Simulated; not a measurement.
# Zr, HSE06: a self-consistent calculation at fixed positions

Program: an electronic-structure code (development build), plane waves with its own PAW datasets. The cell is a known structure type with other elements put in, at an estimated volume. It was generated, and needn't be a real material.

## Input

Lengths are in Å, energies in eV and positions fractional. Keys for the starting density, mixing and convergence are left out.

```yaml
crystal:
  lattice:
    - [-1.705055, 1.705055, 1.705055]
    - [1.705055, -1.705055, 1.705055]
    - [1.705055, 1.705055, -1.705055]
  atoms:
    - { symbol: Zr, position: [0.0, 0.0, 0.0] }
kpoints:
  mp_grid: { grid: [5, 5, 5], shift: [0, 0, 0] }
magnetization:
  spin_polarized: false
scf:
  occupations: { method: gaussian, width: 0.0108 }
hamiltonian:
  pseudopotentials: { kind: paw }
  xc: hse06
basis:
  ecutwfc: 420
```

## Result

The hybrid ran on the mesh above. Its free energy and density were then corrected to a 7×7×7 mesh, by adding the change that a PBE run showed between the two meshes.

- Free energy: -4185.7604 eV per cell, -4185.7604 eV per atom (its zero depends on the PAW datasets)
- Valence electrons: 12
- k-points at the start of the run: 10
- Spin: not polarised

Electrons near each atom are the smooth valence density's integral over a sphere (radii in Å: Zr 1.40). The spheres may overlap, only waves up to 11 Å⁻¹ are summed, and the values aren't ionic charges.

| Atom | Electrons |
|---|---|
| Zr 1 | 10.33 |

Long-wave Fourier components of the smooth valence density, as its integral over the cell times exp(-iG·r), in electrons:

| h k l | d, Å | Re | Im |
|---|---|---|---|
| 1 0 -1 | 2.411 | 4.37 | 0.00 |
| 1 -1 0 | 2.411 | 4.37 | 0.00 |
| 0 0 1 | 2.411 | 4.37 | 0.00 |
| 0 1 0 | 2.411 | 4.37 | 0.00 |
| 0 1 -1 | 2.411 | 4.37 | 0.00 |
| 1 0 0 | 2.411 | 4.37 | 0.00 |
| 1 -1 -1 | 1.705 | 2.18 | 0.00 |
| 1 1 -1 | 1.705 | 2.18 | 0.00 |
| 1 -1 1 | 1.705 | 2.18 | 0.00 |
| 0 1 1 | 1.392 | 1.02 | 0.00 |
| 0 1 -2 | 1.392 | 1.02 | 0.00 |
| 1 0 -2 | 1.392 | 1.02 | 0.00 |
| 1 1 -2 | 1.392 | 1.02 | 0.00 |
| 1 -2 0 | 1.392 | 1.02 | 0.00 |

This state isn't known to be the ground state.
